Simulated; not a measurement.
# Br4Zn8N4, PBE: a self-consistent calculation at fixed positions

Program: an electronic-structure code (development build), plane waves with its own PAW datasets. The cell is disordered. It was generated, and needn't be a real material.

## Input

Lengths are in Å, energies in eV and positions fractional. Keys for the starting density, mixing and convergence are left out.

```yaml
crystal:
  lattice:
    - [6.223513, 0.215127, -0.548935]
    - [0.536427, 8.291119, 0.444281]
    - [-0.095898, 0.232914, 6.378275]
  atoms:
    - { symbol: Br, position: [0.767793, 0.716533, 0.426589] }
    - { symbol: Br, position: [0.571233, 0.944654, 0.095409] }
    - { symbol: Br, position: [0.30772, 0.537148, 0.641763] }
    - { symbol: Br, position: [0.769042, 0.444155, 0.730932] }
    - { symbol: Zn, position: [0.172448, 0.908594, 0.561774] }
    - { symbol: Zn, position: [0.87611, 0.170418, 0.037319] }
    - { symbol: Zn, position: [0.296083, 0.30265, 0.065759] }
    - { symbol: Zn, position: [0.432659, 0.188795, 0.673621] }
    - { symbol: Zn, position: [0.559969, 0.592352, 0.058796] }
    - { symbol: Zn, position: [0.954148, 0.405365, 0.329336] }
    - { symbol: Zn, position: [0.866683, 0.781002, 0.849795] }
    - { symbol: Zn, position: [0.162681, 0.694817, 0.224753] }
    - { symbol: "N", position: [0.557678, 0.370294, 0.372858] }
    - { symbol: "N", position: [0.69282, 0.071681, 0.428823] }
    - { symbol: "N", position: [0.180662, 0.963891, 0.014938] }
    - { symbol: "N", position: [0.937871, 0.155975, 0.649652] }
kpoints:
  mp_grid: { grid: [3, 3, 3], shift: [0.5, 0.0, 0.5] }
magnetization:
  spin_polarized: false
scf:
  occupations: { method: fermi_dirac }
  lower_state_search: "off"
hamiltonian:
  pseudopotentials: { kind: paw }
  xc: pbe
basis:
  ecutwfc: 420
```

## Result

- Free energy: -39202.1963 eV per cell, -2450.1373 eV per atom (its zero depends on the PAW datasets)
- Energy extrapolated to zero smearing: -39202.0573 eV per cell
- Valence electrons: 144
- k-points at the start of the run: 14
- Spin: not polarised

Electrons near each atom are the smooth valence density's integral over a sphere (radii in Å: Br 1.40, Zn 1.40, N 1.02). The spheres may overlap, only waves up to 11 Å⁻¹ are summed, and the values aren't ionic charges.

| Atom | Electrons |
|---|---|
| Br 1 | 6.04 |
| Br 2 | 5.94 |
| Br 3 | 6.02 |
| Br 4 | 5.98 |
| Zn 5 | 10.76 |
| Zn 6 | 10.77 |
| Zn 7 | 10.78 |
| Zn 8 | 10.74 |
| Zn 9 | 10.85 |
| Zn 10 | 10.84 |
| Zn 11 | 10.80 |
| Zn 12 | 10.85 |
| N 13 | 4.25 |
| N 14 | 4.19 |
| N 15 | 4.26 |
| N 16 | 4.22 |

Long-wave Fourier components of the smooth valence density, as its integral over the cell times exp(-iG·r), in electrons:

| h k l | d, Å | Re | Im |
|---|---|---|---|
| 0 1 0 | 8.243 | -4.03 | -4.32 |
| 0 0 1 | 6.319 | 8.24 | -6.17 |
| 1 0 0 | 6.186 | 7.55 | 0.90 |
| 0 1 1 | 5.274 | 1.34 | 14.2 |
| 1 1 0 | 5.214 | 7.27 | 4.67 |
| 0 1 -1 | 4.791 | -4.10 | -13.2 |
| 1 -1 0 | 4.718 | 5.81 | -10.7 |
| 1 0 -1 | 4.687 | -1.07 | 7.25 |
| 1 0 1 | 4.194 | -6.12 | -0.24 |
| 0 2 0 | 4.121 | -13.7 | -1.74 |
| 1 1 -1 | 4.083 | 3.97 | 0.28 |
| 1 -1 -1 | 4.066 | 2.66 | -1.29 |
| 1 1 1 | 3.963 | -5.51 | -4.56 |
| 0 2 1 | 3.620 | -8.05 | -11.5 |

This state isn't known to be the ground state.
